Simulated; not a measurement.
# Pd2AuO3, a composed functional: a self-consistent calculation at fixed positions

Program: an electronic-structure code (development build), plane waves with its own PAW datasets. The cell is a known structure type with other elements put in, then strained and with its atoms displaced. It was generated, and needn't be a real material.

## Input

Lengths are in Å, energies in eV and positions fractional. Keys for the starting density, mixing and convergence are left out.

```yaml
crystal:
  lattice:
    - [0.044475, 0.033623, 3.325221]
    - [0.170265, -3.441445, -0.03576]
    - [5.836857, 1.425666, -1.56743]
  atoms:
    - { symbol: Pd, position: [0.352361, 0.368884, 0.711096] }
    - { symbol: Pd, position: [0.658164, 0.652209, 0.301499] }
    - { symbol: Au, position: [0.030595, 0.992663, 0.000346] }
    - { symbol: O, position: [0.008143, 0.500183, 0.003867] }
    - { symbol: O, position: [0.153864, 0.1461, 0.297253] }
    - { symbol: O, position: [0.828728, 0.828364, 0.694979] }
kpoints:
  mp_grid: { grid: [6, 5, 3], shift: [0.5, 0.0, 0.5] }
magnetization:
  spin_polarized: false
scf:
  occupations: { method: fermi_dirac }
  lower_state_search: "off"
hamiltonian:
  pseudopotentials: { kind: paw }
  xc:
    exchange: { pbe: { weight: 1.0, kappa: 1.285, mu: 0.2236 } }
    correlation: { pbe: { weight: 1.0, beta: 0.0852 } }
basis:
  ecutwfc: 420
```

## Result

- Free energy: -28798.0370 eV per cell, -4799.6728 eV per atom (its zero depends on the PAW datasets)
- Energy extrapolated to zero smearing: -28797.9304 eV per cell
- Valence electrons: 73
- k-points at the start of the run: 45
- Spin: not polarised

Electrons near each atom are the smooth valence density's integral over a sphere (radii in Å: Pd 1.40, Au 1.40, O 0.95). The spheres may overlap, only waves up to 11 Å⁻¹ are summed, and the values aren't ionic charges.

| Atom | Electrons |
|---|---|
| Pd 1 | 17.11 |
| Pd 2 | 17.08 |
| Au 3 | 20.12 |
| O 4 | 6.18 |
| O 5 | 5.75 |
| O 6 | 5.70 |

Long-wave Fourier components of the smooth valence density, as its integral over the cell times exp(-iG·r), in electrons:

| h k l | d, Å | Re | Im |
|---|---|---|---|
| 0 0 1 | 5.921 | 9.52 | 0.10 |
| 0 1 0 | 3.382 | -2.85 | 2.05 |
| 1 0 0 | 3.224 | 7.21 | -1.85 |
| 0 1 -1 | 3.212 | -0.62 | 1.18 |
| 1 0 -1 | 3.177 | 6.95 | -2.31 |
| 0 0 2 | 2.961 | -10.5 | 0.96 |
| 0 1 1 | 2.722 | 18.2 | -2.35 |
| 1 0 1 | 2.578 | 25.3 | -4.23 |
| 1 0 -2 | 2.508 | 24.4 | -0.99 |
| 0 1 -2 | 2.473 | 17.1 | 0.31 |
| 1 -1 0 | 2.414 | 31.6 | -1.55 |
| 1 1 -1 | 2.360 | 30.9 | -1.54 |
| 1 -1 -1 | 2.273 | -1.04 | -2.10 |
| 1 1 0 | 2.261 | -2.98 | -0.98 |

This state isn't known to be the ground state.
